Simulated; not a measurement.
# Ce3S4, r2SCAN +U: a self-consistent calculation at fixed positions

Program: an electronic-structure code (development build), plane waves with its own PAW datasets. The cell is a known structure type with other elements put in, at an estimated volume. It was generated, and needn't be a real material.

## Input

Lengths are in Å, energies in eV and positions fractional. Keys for the starting density, mixing and convergence are left out.

```yaml
crystal:
  lattice:
    - [0.897237, -2.036221, -3.743387]
    - [0.0, 2.225139, -3.743387]
    - [9.670926, 2.036221, 3.743387]
  atoms:
    - { symbol: Ce, position: [0.222, 0.222, 0.666], spin: 1.0 }
    - { symbol: Ce, position: [0.778, 0.778, 0.334], spin: 1.0 }
    - { symbol: S, position: [0.137, 0.137, 0.411], spin: 0.0 }
    - { symbol: S, position: [0.863, 0.863, 0.589], spin: 0.0 }
    - { symbol: Ce, position: [0.0, 0.0, 0.0], spin: 1.0 }
    - { symbol: S, position: [0.389, 0.389, 0.167], spin: 0.0 }
    - { symbol: S, position: [0.611, 0.611, 0.833], spin: 0.0 }
kpoints:
  mp_grid: { grid: [5, 5, 2], shift: [0.0, 0.0, 0.5] }
magnetization:
  spin_polarized: true
scf:
  occupations: { method: gaussian, width: 0.1271 }
hamiltonian:
  pseudopotentials: { kind: paw }
  xc: r2scan
  hubbard:
    projectors: all-electron-ortho-atomic
    sites: [{ species: Ce, l: f, u: 2.88, j: 0.75 }]
basis:
  ecutwfc: 500
```

## Result

- Free energy: -23406.7247 eV per cell, -3343.8178 eV per atom (its zero depends on the PAW datasets)
- Energy extrapolated to zero smearing: -23406.7146 eV per cell
- Valence electrons: 60
- k-points at the start of the run: 15
- Spin: collinear
- Total spin moment of the cell: about 3.7 μB

Electrons near each atom are the smooth valence density's integral over a sphere (radii in Å: Ce 1.40, S 1.32). The spheres may overlap, only waves up to 11 Å⁻¹ are summed, and the values aren't ionic charges. The spin moments are the program's own, from other spheres that don't overlap.

| Atom | Electrons | Spin moment, μB |
|---|---|---|
| Ce 1 | 9.47 | 0.99 |
| Ce 2 | 9.47 | 0.99 |
| S 3 | 5.69 | -0.01 |
| S 4 | 5.69 | -0.01 |
| Ce 5 | 9.24 | 1.23 |
| S 6 | 5.38 | -0.01 |
| S 7 | 5.38 | -0.01 |

Long-wave Fourier components of the smooth valence density, as its integral over the cell times exp(-iG·r), in electrons:

| h k l | d, Å | Re | Im |
|---|---|---|---|
| 0 0 1 | 10.265 | -4.07 | 0.00 |
| 0 0 2 | 5.132 | -0.51 | 0.00 |
| 0 1 0 | 3.743 | 7.64 | 0.00 |
| 1 0 0 | 3.743 | 7.64 | 0.00 |
| 1 1 -1 | 3.743 | 7.64 | 0.00 |
| 0 1 -1 | 3.663 | -5.27 | 0.00 |
| 1 0 -1 | 3.663 | -5.27 | 0.00 |
| 1 1 0 | 3.663 | -5.27 | 0.00 |
| 0 0 3 | 3.422 | 11.1 | 0.00 |
| 0 1 1 | 3.387 | 1.55 | 0.00 |
| 1 0 1 | 3.387 | 1.55 | 0.00 |
| 1 1 -2 | 3.387 | 1.55 | 0.00 |
| 0 1 -2 | 3.216 | 16.3 | 0.00 |
| 1 0 -2 | 3.216 | 16.3 | 0.00 |

This state isn't known to be the ground state. An open f shell has many self-consistent states, and a run often ends in a higher one.
